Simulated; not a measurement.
# Hg16, PBE: a self-consistent calculation at fixed positions

Program: an electronic-structure code (development build), plane waves with its own PAW datasets. The cell is disordered. It was generated, and needn't be a real material.

## Input

Lengths are in Å, energies in eV and positions fractional. Keys for the starting density, mixing and convergence are left out.

```yaml
crystal:
  lattice:
    - [7.83372, 0.837122, -0.535598]
    - [-0.093953, 7.206828, -0.311747]
    - [-0.278547, -1.21311, 7.222024]
  atoms:
    - { symbol: Hg, position: [0.010539, 0.80429, 0.912679] }
    - { symbol: Hg, position: [0.412811, 0.019288, 0.31269] }
    - { symbol: Hg, position: [0.093726, 0.855319, 0.355538] }
    - { symbol: Hg, position: [0.722416, 0.555829, 0.778157] }
    - { symbol: Hg, position: [0.107018, 0.241871, 0.579987] }
    - { symbol: Hg, position: [0.90547, 0.560443, 0.448675] }
    - { symbol: Hg, position: [0.749646, 0.183566, 0.41122] }
    - { symbol: Hg, position: [0.535063, 0.65349, 0.425306] }
    - { symbol: Hg, position: [0.045733, 0.182258, 0.166228] }
    - { symbol: Hg, position: [0.21887, 0.506828, 0.105268] }
    - { symbol: Hg, position: [0.556006, 0.945736, 0.859329] }
    - { symbol: Hg, position: [0.431523, 0.325923, 0.798467] }
    - { symbol: Hg, position: [0.845899, 0.151976, 0.797208] }
    - { symbol: Hg, position: [0.689677, 0.393785, 0.111841] }
    - { symbol: Hg, position: [0.74127, 0.798943, 0.179329] }
    - { symbol: Hg, position: [0.249726, 0.633413, 0.6362] }
kpoints:
  mp_grid: { grid: [3, 3, 3], shift: [0.5, 0.0, 0.5] }
magnetization:
  spin_polarized: false
scf:
  occupations: { method: fermi_dirac }
  lower_state_search: "off"
hamiltonian:
  pseudopotentials: { kind: paw }
  xc: pbe
basis:
  ecutwfc: 420
```

## Result

- Free energy: -221012.8103 eV per cell, -13813.3006 eV per atom (its zero depends on the PAW datasets)
- Energy extrapolated to zero smearing: -221012.7264 eV per cell
- Valence electrons: 320
- k-points at the start of the run: 14
- Spin: not polarised

Electrons near each atom are the smooth valence density's integral over a sphere (radii in Å: Hg 1.40). The spheres may overlap, only waves up to 11 Å⁻¹ are summed, and the values aren't ionic charges.

| Atom | Electrons |
|---|---|
| Hg 1 | 18.57 |
| Hg 2 | 18.53 |
| Hg 3 | 18.61 |
| Hg 4 | 18.60 |
| Hg 5 | 18.61 |
| Hg 6 | 18.64 |
| Hg 7 | 18.60 |
| Hg 8 | 18.58 |
| Hg 9 | 18.60 |
| Hg 10 | 18.53 |
| Hg 11 | 18.54 |
| Hg 12 | 18.58 |
| Hg 13 | 18.61 |
| Hg 14 | 18.64 |
| Hg 15 | 18.63 |
| Hg 16 | 18.58 |

Long-wave Fourier components of the smooth valence density, as its integral over the cell times exp(-iG·r), in electrons:

| h k l | d, Å | Re | Im |
|---|---|---|---|
| 1 0 0 | 7.817 | 16.4 | 26.1 |
| 0 0 1 | 7.130 | -8.74 | -11.1 |
| 0 1 0 | 7.039 | -13.0 | 1.34 |
| 0 1 -1 | 5.593 | -5.08 | 11.8 |
| 1 0 -1 | 5.566 | -5.85 | 26.0 |
| 1 1 0 | 5.431 | 11.3 | -4.56 |
| 1 -1 0 | 5.051 | -0.38 | 5.20 |
| 1 0 1 | 5.012 | -5.51 | 2.89 |
| 1 1 -1 | 4.884 | 18.5 | 20.9 |
| 0 1 1 | 4.576 | 16.9 | -19.9 |
| 1 -1 1 | 4.274 | 10.1 | -2.81 |
| 1 -1 -1 | 3.984 | 23.8 | -6.75 |
| 1 1 1 | 3.915 | -23.5 | 36.3 |
| 2 0 0 | 3.908 | -5.30 | -24.9 |

This state isn't known to be the ground state.
